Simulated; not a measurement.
# AsTaHf, PBE: a self-consistent calculation at fixed positions

Program: an electronic-structure code (development build), plane waves with its own PAW datasets. The cell is a known structure type with other elements put in, at an estimated volume. It was generated, and needn't be a real material.

## Input

Lengths are in Å, energies in eV and positions fractional. Keys for the starting density, mixing and convergence are left out.

```yaml
crystal:
  lattice:
    - [1.983284, 3.435147, 0.0]
    - [-1.983284, 3.435147, 0.0]
    - [0.0, 0.0, 6.431707]
  atoms:
    - { symbol: As, position: [0.3333, 0.3334, 0.226] }
    - { symbol: Ta, position: [0.3333, 0.3334, 0.631] }
    - { symbol: Hf, position: [0.0, 0.0, 0.0] }
kpoints:
  mp_grid: { grid: [5, 5, 3], shift: [0.0, 0.0, 0.5] }
magnetization:
  spin_polarized: false
scf:
  occupations: { method: gaussian, width: 0.0798 }
  lower_state_search: "off"
hamiltonian:
  pseudopotentials: { kind: paw }
  xc: pbe
basis:
  ecutwfc: 420
```

## Result

- Free energy: -30507.1509 eV per cell, -10169.0503 eV per atom (its zero depends on the PAW datasets)
- Energy extrapolated to zero smearing: -30507.1438 eV per cell
- Valence electrons: 54
- k-points at the start of the run: 24
- Spin: not polarised

Electrons near each atom are the smooth valence density's integral over a sphere (radii in Å: As 1.40, Ta 1.40, Hf 1.40). The spheres may overlap, only waves up to 11 Å⁻¹ are summed, and the values aren't ionic charges.

| Atom | Electrons |
|---|---|
| As 1 | 14.24 |
| Ta 2 | 10.70 |
| Hf 3 | 23.78 |

Long-wave Fourier components of the smooth valence density, as its integral over the cell times exp(-iG·r), in electrons:

| h k l | d, Å | Re | Im |
|---|---|---|---|
| 0 0 1 | 6.432 | 18.0 | -5.41 |
| 0 1 0 | 3.435 | 9.59 | -15.9 |
| 1 1 0 | 3.435 | 9.59 | 15.9 |
| 1 0 0 | 3.435 | 9.59 | -15.9 |
| 0 0 2 | 3.216 | 7.26 | -9.93 |
| 0 1 1 | 3.030 | 14.3 | 5.16 |
| 0 1 -1 | 3.030 | 23.4 | -0.18 |
| 1 0 1 | 3.030 | 14.3 | 5.16 |
| 1 0 -1 | 3.030 | 23.4 | -0.18 |
| 1 1 1 | 3.030 | 23.4 | 0.18 |
| 1 1 -1 | 3.030 | 14.3 | -5.16 |
| 0 1 2 | 2.348 | 12.3 | 10.6 |
| 0 1 -2 | 2.348 | 24.6 | 3.62 |
| 1 0 2 | 2.348 | 12.3 | 10.6 |

This state isn't known to be the ground state.
